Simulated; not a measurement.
# Tl3AsS3, PBE: a self-consistent calculation at fixed positions

Program: an electronic-structure code (development build), plane waves with its own PAW datasets. The cell is strained, with displaced atoms. It was generated, and needn't be a real material.

## Input

Lengths are in Å, energies in eV and positions fractional. Keys for the starting density, mixing and convergence are left out.

```yaml
crystal:
  lattice:
    - [5.797806, 0.100345, -0.026585]
    - [-1.488921, 5.685228, -0.037106]
    - [-1.645461, -2.218678, 5.198969]
  atoms:
    - { symbol: Tl, position: [0.011756, 0.006971, 0.57581] }
    - { symbol: Tl, position: [0.560038, 0.985594, 0.976055] }
    - { symbol: Tl, position: [0.01792, 0.635506, 0.996038] }
    - { symbol: As, position: [0.447096, 0.461244, 0.449767] }
    - { symbol: S, position: [0.450163, 0.446299, 0.02855] }
    - { symbol: S, position: [0.056166, 0.422075, 0.406604] }
    - { symbol: S, position: [0.454305, 0.12165, 0.439386] }
kpoints:
  mp_grid: { grid: [4, 4, 4], shift: [0.5, 0.5, 0.5] }
magnetization:
  spin_polarized: false
scf:
  occupations: { method: fermi_dirac, width: 0.021 }
  lower_state_search: "off"
hamiltonian:
  pseudopotentials: { kind: paw }
  xc: pbe
basis:
  ecutwfc: 420
```

## Result

- Free energy: -41895.7332 eV per cell, -5985.1047 eV per atom (its zero depends on the PAW datasets)
- Energy extrapolated to zero smearing: -41895.7332 eV per cell
- Valence electrons: 72
- k-points at the start of the run: 32
- Spin: not polarised

Electrons near each atom are the smooth valence density's integral over a sphere (radii in Å: Tl 1.40, As 1.40, S 1.32). The spheres may overlap, only waves up to 11 Å⁻¹ are summed, and the values aren't ionic charges.

| Atom | Electrons |
|---|---|
| Tl 1 | 11.21 |
| Tl 2 | 11.22 |
| Tl 3 | 11.19 |
| As 4 | 14.53 |
| S 5 | 5.24 |
| S 6 | 5.40 |
| S 7 | 5.61 |

Long-wave Fourier components of the smooth valence density, as its integral over the cell times exp(-iG·r), in electrons:

| h k l | d, Å | Re | Im |
|---|---|---|---|
| 0 1 0 | 5.244 | -3.90 | -1.73 |
| 1 0 0 | 5.190 | -5.74 | -6.56 |
| 0 0 1 | 5.174 | -4.47 | -2.52 |
| 0 1 -1 | 4.738 | 5.77 | 3.29 |
| 1 0 -1 | 4.689 | 2.54 | 0.99 |
| 1 -1 0 | 4.590 | 5.54 | -1.95 |
| 1 1 -1 | 3.564 | -22.5 | 3.00 |
| 1 -1 1 | 3.437 | -23.2 | -1.67 |
| 1 -1 -1 | 3.430 | -23.8 | -2.26 |
| 1 1 0 | 3.170 | 1.49 | 15.5 |
| 0 1 1 | 3.118 | 0.38 | 19.0 |
| 1 0 1 | 3.109 | -1.20 | 11.5 |
| 0 2 -1 | 2.834 | -9.81 | -7.05 |
| 0 1 -2 | 2.801 | -6.15 | 9.93 |

This state isn't known to be the ground state.
